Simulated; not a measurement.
# YCo2Si2, a composed functional: a self-consistent calculation at fixed positions

Program: an electronic-structure code (development build), plane waves with its own PAW datasets. The cell is a known structure type with other elements put in, at an estimated volume. It was generated, and needn't be a real material.

## Input

Lengths are in Å, energies in eV and positions fractional. Keys for the starting density, mixing and convergence are left out.

```yaml
crystal:
  lattice:
    - [0.0, 4.020694, 0.0]
    - [4.020694, 0.0, 0.0]
    - [2.010347, 2.010347, -4.613634]
  atoms:
    - { symbol: "Y", position: [0.0, 0.0, 0.0] }
    - { symbol: Co, position: [0.75, 0.25, 0.5] }
    - { symbol: Co, position: [0.25, 0.75, 0.5] }
    - { symbol: Si, position: [0.375, 0.375, 0.25] }
    - { symbol: Si, position: [0.625, 0.625, 0.75] }
kpoints:
  mp_grid: { grid: [3, 3, 3], shift: [0, 0, 0] }
magnetization:
  spin_polarized: false
scf:
  occupations: { method: fermi_dirac }
hamiltonian:
  pseudopotentials: { kind: paw }
  xc: { preset: r2scan0, exx: 0.261 }
basis:
  ecutwfc: 500
```

## Result

The hybrid ran on the mesh above. Its free energy and density were then corrected to a 5×5×4 mesh, by adding the change that an r2SCAN run showed between the two meshes.

- Free energy: -15396.5222 eV per cell, -3079.3044 eV per atom (its zero depends on the PAW datasets)
- Valence electrons: 53
- k-points at the start of the run: 6
- Spin: not polarised

Electrons near each atom are the smooth valence density's integral over a sphere (radii in Å: Y 1.40, Co 1.39, Si 1.40). The spheres may overlap, only waves up to 11 Å⁻¹ are summed, and the values aren't ionic charges.

| Atom | Electrons |
|---|---|
| Y 1 | 8.84 |
| Co 2 | 17.04 |
| Co 3 | 17.04 |
| Si 4 | 3.82 |
| Si 5 | 3.82 |

Long-wave Fourier components of the smooth valence density, as its integral over the cell times exp(-iG·r), in electrons:

| h k l | d, Å | Re | Im |
|---|---|---|---|
| 0 0 1 | 4.614 | -22.1 | 0.00 |
| 0 1 0 | 3.686 | 3.97 | 0.00 |
| 0 1 1 | 3.686 | 3.97 | 0.00 |
| 1 0 0 | 3.686 | 3.97 | 0.00 |
| 1 0 1 | 3.686 | 3.97 | 0.00 |
| 1 1 1 | 2.843 | -18.0 | 0.00 |
| 1 -1 0 | 2.843 | -18.0 | 0.00 |
| 0 1 2 | 2.443 | 4.56 | 0.00 |
| 0 1 -1 | 2.443 | 4.56 | 0.00 |
| 1 0 2 | 2.443 | 4.56 | 0.00 |
| 1 0 -1 | 2.443 | 4.56 | 0.00 |
| 1 1 0 | 2.420 | 26.1 | 0.00 |
| 1 1 2 | 2.420 | 26.1 | 0.00 |
| 1 -1 1 | 2.420 | 26.1 | 0.00 |

This state isn't known to be the ground state.
